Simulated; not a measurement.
# Zn2Al4O8, PBE: a self-consistent calculation at fixed positions

Program: an electronic-structure code (development build), plane waves with its own PAW datasets. The cell is a slab in vacuum. It was generated, and needn't be a real material.

## Input

Lengths are in Å, energies in eV and positions fractional. Keys for the starting density, mixing and convergence are left out.

```yaml
crystal:
  lattice:
    - [5.652906, 0.0, 0.0]
    - [2.911703, -4.887109, 0.0]
    - [0.0, 0.0, 20.09560699]
  atoms:
    - { symbol: Zn, position: [0.30865, 0.299, 0.49921486] }
    - { symbol: Zn, position: [0.959555, 0.97428, 0.44506947] }
    - { symbol: Al, position: [0.807497, 0.774549, 0.5893917] }
    - { symbol: Al, position: [0.643921, 0.617333, 0.47271713] }
    - { symbol: Al, position: [0.31122, 0.766615, 0.59184979] }
    - { symbol: Al, position: [0.811604, 0.284206, 0.58900055] }
    - { symbol: O, position: [0.47381, 0.475304, 0.53636297] }
    - { symbol: O, position: [0.956497, 0.970345, 0.54246316] }
    - { symbol: O, position: [0.929081, 0.475691, 0.53270301] }
    - { symbol: O, position: [0.771178, 0.339015, 0.4130104] }
    - { symbol: O, position: [0.303653, 0.300543, 0.40815021] }
    - { symbol: O, position: [0.7872, 0.774824, 0.41463831] }
    - { symbol: O, position: [0.50335, 0.911709, 0.53630616] }
    - { symbol: O, position: [0.337585, 0.77966, 0.41542711] }
kpoints:
  mp_grid: { grid: [4, 4, 1], shift: [0.5, 0.0, 0.0] }
magnetization:
  spin_polarized: false
scf:
  occupations: { method: fermi_dirac }
hamiltonian:
  pseudopotentials: { kind: paw }
  xc: pbe
basis:
  ecutwfc: 420
```

## Result

- Free energy: -13322.3765 eV per cell, -951.5983 eV per atom (its zero depends on the PAW datasets)
- Energy extrapolated to zero smearing: -13322.2525 eV per cell
- Valence electrons: 84
- k-points at the start of the run: 8
- Spin: not polarised

Electrons near each atom are the smooth valence density's integral over a sphere (radii in Å: Zn 1.40, Al 1.40, O 0.95). The spheres may overlap, only waves up to 11 Å⁻¹ are summed, and the values aren't ionic charges.

| Atom | Electrons |
|---|---|
| Zn 1 | 12.21 |
| Zn 2 | 11.99 |
| Al 3 | 3.00 |
| Al 4 | 4.12 |
| Al 5 | 2.76 |
| Al 6 | 2.97 |
| O 7 | 5.87 |
| O 8 | 5.83 |
| O 9 | 5.88 |
| O 10 | 5.51 |
| O 11 | 5.28 |
| O 12 | 5.46 |
| O 13 | 5.82 |
| O 14 | 5.46 |

Long-wave Fourier components of the smooth valence density, as its integral over the cell times exp(-iG·r), in electrons:

| h k l | d, Å | Re | Im |
|---|---|---|---|
| 0 0 1 | 20.096 | -76.6 | -7.13 |
| 0 0 2 | 10.048 | 57.4 | 12.0 |
| 0 0 3 | 6.699 | -33.0 | -12.6 |
| 0 0 4 | 5.024 | 10.8 | 7.76 |
| 1 1 0 | 4.930 | 2.26 | 4.54 |
| 0 1 0 | 4.887 | 2.27 | -2.25 |
| 1 0 0 | 4.856 | 2.42 | -0.31 |
| 1 1 1 | 4.788 | -0.54 | -5.88 |
| 1 1 -1 | 4.788 | -2.66 | -3.53 |
| 0 1 1 | 4.749 | -2.62 | 1.20 |
| 0 1 -1 | 4.749 | -1.61 | 4.29 |
| 1 0 1 | 4.720 | -2.21 | -0.59 |
| 1 0 -1 | 4.720 | -2.10 | 2.39 |
| 1 1 2 | 4.426 | -2.09 | 7.69 |

This state isn't known to be the ground state.
